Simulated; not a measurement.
# Se8P2Au6, RPBE: a self-consistent calculation at fixed positions

Program: an electronic-structure code (development build), plane waves with its own PAW datasets. The cell is a slab in vacuum. It was generated, and needn't be a real material.

## Input

Lengths are in Å, energies in eV and positions fractional. Keys for the starting density, mixing and convergence are left out.

```yaml
crystal:
  lattice:
    - [7.845414, 0.0, 0.0]
    - [0.018393, -6.464971, 0.0]
    - [0.0, 0.0, 22.59289714]
  atoms:
    - { symbol: Se, position: [0.514912, 0.113143, 0.53091776] }
    - { symbol: Se, position: [0.005443, 0.62029, 0.61246389] }
    - { symbol: Se, position: [0.26227, 0.654265, 0.46535157] }
    - { symbol: Se, position: [0.248665, 0.132306, 0.37927274] }
    - { symbol: Se, position: [0.735265, 0.615086, 0.46056592] }
    - { symbol: Se, position: [0.747354, 0.139134, 0.38742932] }
    - { symbol: P, position: [0.51093, 0.973584, 0.62364303] }
    - { symbol: P, position: [0.008838, 0.46252, 0.52437356] }
    - { symbol: Au, position: [0.508724, 0.489218, 0.53417434] }
    - { symbol: Au, position: [0.005085, 0.987949, 0.6108356] }
    - { symbol: Se, position: [0.504623, 0.652864, 0.62377556] }
    - { symbol: Se, position: [0.000854, 0.147759, 0.52084965] }
    - { symbol: Au, position: [0.252043, 0.968907, 0.47621716] }
    - { symbol: Au, position: [0.249405, 0.490686, 0.37622444] }
    - { symbol: Au, position: [0.747862, 0.977573, 0.47422081] }
    - { symbol: Au, position: [0.767231, 0.474135, 0.3766069] }
kpoints:
  mp_grid: { grid: [3, 3, 1], shift: [0.0, 0.5, 0.0] }
magnetization:
  spin_polarized: false
scf:
  occupations: { method: gaussian, width: 0.0258 }
  lower_state_search: "off"
hamiltonian:
  pseudopotentials: { kind: paw }
  xc: rpbe
efield:
  axis: 3
  dipole_correction: true
  amplitude: 0.008
basis:
  ecutwfc: 420
```

## Result

- Free energy: -124288.8594 eV per cell, -7768.0537 eV per atom (its zero depends on the PAW datasets)
- Energy extrapolated to zero smearing: -124288.8585 eV per cell
- Valence electrons: 252
- k-points at the start of the run: 5
- Spin: not polarised

Electrons near each atom are the smooth valence density's integral over a sphere (radii in Å: Se 1.40, P 1.39, Au 1.40). The spheres may overlap, only waves up to 11 Å⁻¹ are summed, and the values aren't ionic charges.

| Atom | Electrons |
|---|---|
| Se 1 | 15.35 |
| Se 2 | 15.12 |
| Se 3 | 15.86 |
| Se 4 | 15.11 |
| Se 5 | 15.61 |
| Se 6 | 15.51 |
| P 7 | 4.62 |
| P 8 | 4.80 |
| Au 9 | 18.06 |
| Au 10 | 17.95 |
| Se 11 | 15.34 |
| Se 12 | 15.67 |
| Au 13 | 18.41 |
| Au 14 | 17.98 |
| Au 15 | 18.28 |
| Au 16 | 18.25 |

Long-wave Fourier components of the smooth valence density, as its integral over the cell times exp(-iG·r), in electrons:

| h k l | d, Å | Re | Im |
|---|---|---|---|
| 0 0 1 | 22.593 | -214 | -13.9 |
| 0 0 2 | 11.296 | 122 | 20.2 |
| 1 0 0 | 7.845 | -1.17 | 1.48 |
| 0 0 3 | 7.531 | -26.6 | -16.3 |
| 1 0 1 | 7.411 | 2.87 | 0.87 |
| 1 0 -1 | 7.411 | 3.56 | -4.74 |
| 0 1 0 | 6.465 | 0.70 | 2.18 |
| 1 0 2 | 6.444 | -8.91 | -1.72 |
| 1 0 -2 | 6.444 | -8.24 | 7.11 |
| 0 1 1 | 6.215 | -29.2 | 7.31 |
| 0 1 -1 | 6.215 | 18.3 | -11.9 |
| 0 0 4 | 5.648 | -27.6 | 6.57 |
| 0 1 2 | 5.611 | 46.0 | -9.67 |
| 0 1 -2 | 5.611 | -13.3 | 14.5 |

This state isn't known to be the ground state.
